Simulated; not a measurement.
# PbO6Li8, PBE: a self-consistent calculation at fixed positions

Program: an electronic-structure code (development build), plane waves with its own PAW datasets. The cell is a crystal's, with a point defect. It was generated, and needn't be a real material.

## Input

Lengths are in Å, energies in eV and positions fractional. Keys for the starting density, mixing and convergence are left out.

```yaml
crystal:
  lattice:
    - [5.703387, -0.010011, -0.002413]
    - [-2.860363, 4.975392, 0.020926]
    - [0.003512, -3.292185, 5.386363]
  atoms:
    - { symbol: Pb, position: [0.999209, 0.048849, 0.983901] }
    - { symbol: O, position: [0.402064, 0.115208, 0.252705] }
    - { symbol: O, position: [0.163011, 0.538016, 0.250026] }
    - { symbol: O, position: [0.733766, 0.87706, 0.2707] }
    - { symbol: O, position: [0.623351, 0.88508, 0.758085] }
    - { symbol: Li, position: [0.940595, 0.535877, 0.731711] }
    - { symbol: O, position: [0.23632, 0.172425, 0.733411] }
    - { symbol: Li, position: [0.32794, 0.714817, 0.019052] }
    - { symbol: Li, position: [0.646941, 0.255397, 0.932197] }
    - { symbol: Li, position: [0.490888, 0.644673, 0.393639] }
    - { symbol: Li, position: [0.809328, 0.289077, 0.335341] }
    - { symbol: Li, position: [0.102564, 0.835187, 0.327636] }
    - { symbol: Li, position: [0.495913, 0.358051, 0.612052] }
    - { symbol: O, position: [0.248277, 0.747829, 0.626734] }
    - { symbol: Li, position: [0.870635, 0.116864, 0.62862] }
kpoints:
  mp_grid: { grid: [4, 4, 4], shift: [0.0, 0.0, 0.5] }
magnetization:
  spin_polarized: false
scf:
  occupations: { method: fermi_dirac }
  lower_state_search: "off"
hamiltonian:
  pseudopotentials: { kind: paw }
  xc: pbe
basis:
  ecutwfc: 420
```

## Result

- Free energy: -16947.2250 eV per cell, -1129.8150 eV per atom (its zero depends on the PAW datasets)
- Energy extrapolated to zero smearing: -16947.1634 eV per cell
- Valence electrons: 74
- k-points at the start of the run: 32
- Spin: not polarised

Electrons near each atom are the smooth valence density's integral over a sphere (radii in Å: Pb 1.40, O 0.95, Li 1.40). The spheres may overlap, only waves up to 11 Å⁻¹ are summed, and the values aren't ionic charges.

| Atom | Electrons |
|---|---|
| Pb 1 | 12.23 |
| O 2 | 5.59 |
| O 3 | 5.64 |
| O 4 | 5.58 |
| O 5 | 5.64 |
| Li 6 | 3.26 |
| O 7 | 5.61 |
| Li 8 | 3.19 |
| Li 9 | 3.15 |
| Li 10 | 4.27 |
| Li 11 | 3.46 |
| Li 12 | 3.83 |
| Li 13 | 3.71 |
| O 14 | 5.44 |
| Li 15 | 3.82 |

Long-wave Fourier components of the smooth valence density, as its integral over the cell times exp(-iG·r), in electrons:

| h k l | d, Å | Re | Im |
|---|---|---|---|
| 0 0 1 | 5.399 | 2.54 | -0.06 |
| 1 -1 0 | 4.744 | 2.54 | 8.59 |
| 0 1 -1 | 4.741 | 6.59 | -8.52 |
| 1 0 0 | 4.729 | 4.16 | -6.65 |
| 0 1 0 | 4.251 | 15.4 | 1.36 |
| 1 -1 1 | 4.218 | 8.20 | 5.92 |
| 1 0 -1 | 4.211 | 7.52 | 1.68 |
| 1 -1 -1 | 3.143 | 6.22 | -1.12 |
| 1 0 1 | 3.137 | 7.07 | 2.02 |
| 0 1 -2 | 3.127 | -1.23 | -4.27 |
| 1 -2 1 | 2.869 | -13.4 | -0.90 |
| 1 1 -1 | 2.861 | -3.96 | -3.59 |
| 2 -1 0 | 2.852 | -5.06 | 6.67 |
| 0 1 1 | 2.724 | 8.58 | -1.13 |

This state isn't known to be the ground state.
